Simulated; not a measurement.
# Cr2Te2, r2SCAN: a self-consistent calculation at fixed positions

Program: an electronic-structure code (development build), plane waves with its own PAW datasets. The cell is a known structure type with other elements put in, at an estimated volume. It was generated, and needn't be a real material.

## Input

Lengths are in Å, energies in eV and positions fractional. Keys for the starting density, mixing and convergence are left out.

```yaml
crystal:
  lattice:
    - [2.96095876, 2.96095876, 0.0]
    - [-2.96095876, 2.96095876, 0.0]
    - [0.0, 0.0, 5.92191751]
  atoms:
    - { symbol: Cr, position: [0.0, 0.0, 0.0], spin: 4.0 }
    - { symbol: Cr, position: [0.5, 0.5, 0.5], spin: 4.0 }
    - { symbol: Te, position: [0.0, 0.0, 0.5] }
    - { symbol: Te, position: [0.5, 0.5, 0.0] }
kpoints:
  mp_grid: { grid: [4, 4, 3], shift: [0.5, 0.5, 0.0] }
magnetization:
  spin_polarized: true
scf:
  occupations: { method: fermi_dirac }
hamiltonian:
  pseudopotentials: { kind: paw }
  xc: r2scan
basis:
  ecutwfc: 500
```

## Result

- Free energy: -20756.4210 eV per cell, -5189.1052 eV per atom (its zero depends on the PAW datasets)
- Energy extrapolated to zero smearing: -20756.3912 eV per cell
- Valence electrons: 60
- k-points at the start of the run: 6
- Spin: collinear
- Total spin moment of the cell: about 8.0 μB

Electrons near each atom are the smooth valence density's integral over a sphere (radii in Å: Cr 1.40, Te 1.40). The spheres may overlap, only waves up to 11 Å⁻¹ are summed, and the values aren't ionic charges. The spin moments are the program's own, from other spheres that don't overlap.

| Atom | Electrons | Spin moment, μB |
|---|---|---|
| Cr 1 | 12.82 | 3.95 |
| Cr 2 | 12.82 | 3.95 |
| Te 3 | 14.16 | -0.20 |
| Te 4 | 14.16 | -0.20 |

Long-wave Fourier components of the smooth valence density, as the integral over the cell of the density times exp(-iG·r), in electrons:

| h k l | d, Å | Re | Im |
|---|---|---|---|
| 0 1 1 | 3.419 | -0.69 | 0.00 |
| 0 1 -1 | 3.419 | -0.69 | 0.00 |
| 1 0 1 | 3.419 | -0.69 | 0.00 |
| 1 0 -1 | 3.419 | -0.69 | 0.00 |
| 1 1 0 | 2.961 | 37.1 | 0.00 |
| 1 -1 0 | 2.961 | 37.1 | 0.00 |
| 0 0 2 | 2.961 | 37.1 | 0.00 |
| 0 2 0 | 2.094 | 26.8 | 0.00 |
| 2 0 0 | 2.094 | 26.8 | 0.00 |
| 1 1 2 | 2.094 | 26.8 | 0.00 |
| 1 1 -2 | 2.094 | 26.8 | 0.00 |
| 1 -1 2 | 2.094 | 26.8 | 0.00 |
| 1 -1 -2 | 2.094 | 26.8 | 0.00 |
| 1 2 1 | 1.786 | 1.74 | 0.00 |

This state isn't known to be the ground state.
